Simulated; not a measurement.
# V4Ga10, r2SCAN: a self-consistent calculation at fixed positions

Program: an electronic-structure code (development build), plane waves with its own PAW datasets. The cell is a slab in vacuum. It was generated, and needn't be a real material.

## Input

Lengths are in Å, energies in eV and positions fractional. Keys for the starting density, mixing and convergence are left out.

```yaml
crystal:
  lattice:
    - [2.642433, 0.0, 0.0]
    - [0.059447, 8.864671, 0.0]
    - [0.0, 0.0, 24.73382334]
  atoms:
    - { symbol: V, position: [0.509003, 0.303263, 0.65634104] }
    - { symbol: V, position: [0.488621, 0.176164, 0.46757504] }
    - { symbol: V, position: [0.602551, 0.727391, 0.42779229] }
    - { symbol: V, position: [0.530828, 0.818635, 0.5922474] }
    - { symbol: Ga, position: [0.036807, 0.302284, 0.55684981] }
    - { symbol: Ga, position: [0.069983, 0.423136, 0.45827713] }
    - { symbol: Ga, position: [0.948333, 0.709809, 0.52396483] }
    - { symbol: Ga, position: [0.960769, 0.54106, 0.61381171] }
    - { symbol: Ga, position: [0.90287, 0.806982, 0.34365896] }
    - { symbol: Ga, position: [0.95933, 0.946519, 0.42561707] }
    - { symbol: Ga, position: [0.993257, 0.234933, 0.37811234] }
    - { symbol: Ga, position: [0.954842, 0.07442, 0.63883962] }
    - { symbol: Ga, position: [3.4e-05, 0.470792, 0.35837758] }
    - { symbol: Ga, position: [0.033022, 0.003481, 0.54697677] }
kpoints:
  mp_grid: { grid: [7, 2, 1], shift: [0.0, 0.0, 0.0] }
magnetization:
  spin_polarized: false
scf:
  occupations: { method: fermi_dirac }
  lower_state_search: "off"
hamiltonian:
  pseudopotentials: { kind: paw }
  xc: r2scan
efield:
  axis: 3
  dipole_correction: true
basis:
  ecutwfc: 500
```

## Result

- Free energy: -49565.0019 eV per cell, -3540.3573 eV per atom (its zero depends on the PAW datasets)
- Energy extrapolated to zero smearing: -49564.8370 eV per cell
- Valence electrons: 182
- k-points at the start of the run: 8
- Spin: not polarised

Electrons near each atom are the smooth valence density's integral over a sphere (radii in Å: V 1.40, Ga 1.40). The spheres may overlap, only waves up to 11 Å⁻¹ are summed, and the values aren't ionic charges.

| Atom | Electrons |
|---|---|
| V 1 | 12.15 |
| V 2 | 12.37 |
| V 3 | 12.53 |
| V 4 | 12.53 |
| Ga 5 | 12.26 |
| Ga 6 | 12.35 |
| Ga 7 | 12.53 |
| Ga 8 | 12.20 |
| Ga 9 | 12.15 |
| Ga 10 | 12.66 |
| Ga 11 | 12.38 |
| Ga 12 | 12.38 |
| Ga 13 | 12.22 |
| Ga 14 | 12.57 |

Long-wave Fourier components of the smooth valence density, as its integral over the cell times exp(-iG·r), in electrons:

| h k l | d, Å | Re | Im |
|---|---|---|---|
| 0 0 1 | 24.734 | -146 | -0.79 |
| 0 0 2 | 12.367 | 62.8 | 0.85 |
| 0 1 0 | 8.865 | 3.37 | -6.25 |
| 0 1 1 | 8.345 | 6.36 | 7.29 |
| 0 1 -1 | 8.345 | -15.2 | -0.80 |
| 0 0 3 | 8.245 | 14.4 | -0.32 |
| 0 1 2 | 7.205 | -2.25 | -2.30 |
| 0 1 -2 | 7.205 | 15.1 | 8.17 |
| 0 0 4 | 6.184 | -45.6 | 0.20 |
| 0 1 3 | 6.037 | -12.2 | -3.34 |
| 0 1 -3 | 6.037 | -1.47 | -9.12 |
| 0 1 4 | 5.072 | 21.5 | 3.27 |
| 0 1 -4 | 5.072 | -13.7 | 1.90 |
| 0 0 5 | 4.947 | 31.1 | -1.29 |

This state isn't known to be the ground state.
